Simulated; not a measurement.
# O8V4, a composed functional: a self-consistent calculation at fixed positions

Program: an electronic-structure code (development build), plane waves with its own PAW datasets. The cell is strained, with displaced atoms. It was generated, and needn't be a real material.

## Input

Lengths are in Å, energies in eV and positions fractional. Keys for the starting density, mixing and convergence are left out.

```yaml
crystal:
  lattice:
    - [4.53291274, 2.87175057, 0.02266593]
    - [4.53082458, -2.86845944, -0.02770336]
    - [0.02619309, -0.03960108, -4.45475598]
  atoms:
    - { symbol: O, position: [0.10816094, 0.12017738, 0.22924413] }
    - { symbol: O, position: [0.86038489, 0.87558925, 0.80924705] }
    - { symbol: V, position: [0.28980404, 0.74393503, 0.00463621] }
    - { symbol: V, position: [0.73524742, 0.27753381, 0.99101626] }
    - { symbol: V, position: [0.24294904, 0.24568693, 0.49651625] }
    - { symbol: V, position: [0.74239116, 0.76647746, 0.51851796] }
    - { symbol: O, position: [0.37696106, 0.90436962, 0.69540309] }
    - { symbol: O, position: [0.09648053, 0.63820596, 0.30100842] }
    - { symbol: O, position: [0.64598345, 0.08543485, 0.30523672] }
    - { symbol: O, position: [0.9059127, 0.38268375, 0.70085125] }
    - { symbol: O, position: [0.62245359, 0.59522963, 0.22088365] }
    - { symbol: O, position: [0.39833531, 0.38497946, 0.79666816] }
kpoints:
  mp_grid: { grid: [4, 4, 4], shift: [0.0, 0.5, 0.5] }
magnetization:
  spin_polarized: false
scf:
  occupations: { method: fermi_dirac, width: 0.0134 }
  lower_state_search: "off"
hamiltonian:
  pseudopotentials: { kind: paw }
  xc: { exchange: r2scan, correlation: pbe }
basis:
  ecutwfc: 500
```

## Result

- Free energy: -16224.7893 eV per cell, -1352.0658 eV per atom (its zero depends on the PAW datasets)
- Energy extrapolated to zero smearing: -16224.7888 eV per cell
- Valence electrons: 100
- k-points at the start of the run: 32
- Spin: not polarised

Electrons near each atom are the smooth valence density's integral over a sphere (radii in Å: O 0.95, V 1.40). The spheres may overlap, only waves up to 11 Å⁻¹ are summed, and the values aren't ionic charges.

| Atom | Electrons |
|---|---|
| O 1 | 5.84 |
| O 2 | 5.81 |
| V 3 | 13.25 |
| V 4 | 13.50 |
| V 5 | 13.83 |
| V 6 | 14.14 |
| O 7 | 5.89 |
| O 8 | 5.74 |
| O 9 | 5.80 |
| O 10 | 5.84 |
| O 11 | 5.86 |
| O 12 | 5.81 |

Long-wave Fourier components of the smooth valence density, as its integral over the cell times exp(-iG·r), in electrons:

| h k l | d, Å | Re | Im |
|---|---|---|---|
| 1 0 0 | 4.851 | -2.37 | 2.03 |
| 0 1 0 | 4.847 | -0.02 | 0.46 |
| 1 1 0 | 4.532 | -1.21 | -2.82 |
| 0 0 1 | 4.454 | -1.69 | 0.76 |
| 0 1 1 | 3.310 | -3.28 | -0.03 |
| 1 0 -1 | 3.300 | -2.68 | 2.49 |
| 1 0 1 | 3.262 | -4.17 | -0.72 |
| 0 1 -1 | 3.250 | -4.30 | 0.76 |
| 1 1 1 | 3.187 | 34.3 | -3.44 |
| 1 1 -1 | 3.167 | 35.1 | 1.62 |
| 1 -1 0 | 2.870 | 0.96 | 1.52 |
| 2 1 0 | 2.674 | -7.87 | -0.41 |
| 1 2 0 | 2.672 | -6.13 | 0.38 |
| 1 -1 -1 | 2.432 | -18.7 | -1.00 |

This state isn't known to be the ground state.
